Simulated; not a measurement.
# La2Si4Al2As3Ge3, PBE: a self-consistent calculation at fixed positions

Program: an electronic-structure code (development build), plane waves with its own PAW datasets. The cell is a stack of two films. It was generated, and needn't be a real material.

## Input

Lengths are in Å, energies in eV and positions fractional. Keys for the starting density, mixing and convergence are left out.

```yaml
crystal:
  lattice:
    - [3.978702, 0.001204, -0.003224]
    - [0.003179, 10.505819, 0.011022]
    - [-0.006346, 0.00822, 7.841432]
  atoms:
    - { symbol: La, position: [0.917535, 0.402809, 0.311552] }
    - { symbol: La, position: [0.023761, 0.021416, 0.256229] }
    - { symbol: Si, position: [0.408622, 0.194159, 0.439768] }
    - { symbol: Si, position: [0.513942, 0.218229, 0.11073] }
    - { symbol: Si, position: [0.470978, 0.550591, 0.451999] }
    - { symbol: Si, position: [0.521474, 0.833234, 0.101093] }
    - { symbol: Al, position: [0.434451, 0.799242, 0.438379] }
    - { symbol: Al, position: [0.451717, 0.646205, 0.096675] }
    - { symbol: As, position: [0.954619, 0.603808, 0.622067] }
    - { symbol: As, position: [0.490679, 0.280975, 0.732918] }
    - { symbol: As, position: [0.935121, 0.915668, 0.874251] }
    - { symbol: Ge, position: [0.936379, 0.086629, 0.652801] }
    - { symbol: Ge, position: [0.480262, 0.727996, 0.80504] }
    - { symbol: Ge, position: [0.007995, 0.396227, 0.85751] }
kpoints:
  mp_grid: { grid: [5, 2, 3], shift: [0.5, 0.0, 0.5] }
magnetization:
  spin_polarized: false
scf:
  occupations: { method: fermi_dirac, width: 0.0247 }
  lower_state_search: "off"
hamiltonian:
  pseudopotentials: { kind: paw }
  xc: pbe
basis:
  ecutwfc: 420
```

## Result

- Free energy: -43567.4021 eV per cell, -3111.9573 eV per atom (its zero depends on the PAW datasets)
- Energy extrapolated to zero smearing: -43567.3957 eV per cell
- Valence electrons: 131
- k-points at the start of the run: 16
- Spin: not polarised

Electrons near each atom are the smooth valence density's integral over a sphere (radii in Å: La 1.40, Si 1.40, Al 1.40, As 1.40, Ge 1.40). The spheres may overlap, only waves up to 11 Å⁻¹ are summed, and the values aren't ionic charges.

| Atom | Electrons |
|---|---|
| La 1 | 8.36 |
| La 2 | 8.33 |
| Si 3 | 3.30 |
| Si 4 | 3.04 |
| Si 5 | 3.50 |
| Si 6 | 3.63 |
| Al 7 | 1.83 |
| Al 8 | 2.36 |
| As 9 | 14.08 |
| As 10 | 14.07 |
| As 11 | 13.95 |
| Ge 12 | 12.68 |
| Ge 13 | 12.84 |
| Ge 14 | 12.66 |

Long-wave Fourier components of the smooth valence density, as its integral over the cell times exp(-iG·r), in electrons:

| h k l | d, Å | Re | Im |
|---|---|---|---|
| 0 1 0 | 10.506 | -1.56 | -5.06 |
| 0 0 1 | 7.841 | -1.70 | 40.2 |
| 0 1 1 | 6.290 | 4.35 | 1.80 |
| 0 1 -1 | 6.278 | 10.2 | 11.2 |
| 0 2 0 | 5.253 | -0.74 | 3.76 |
| 0 2 1 | 4.368 | -3.02 | 12.4 |
| 0 2 -1 | 4.360 | -6.59 | 40.4 |
| 1 0 0 | 3.979 | 21.8 | 9.86 |
| 0 0 2 | 3.921 | -30.7 | 7.90 |
| 1 1 0 | 3.722 | 5.14 | -0.48 |
| 1 -1 0 | 3.720 | 6.16 | 6.00 |
| 0 1 2 | 3.676 | -5.05 | 7.08 |
| 0 1 -2 | 3.671 | 2.61 | 11.7 |
| 1 0 -1 | 3.550 | 1.78 | -6.12 |

This state isn't known to be the ground state.
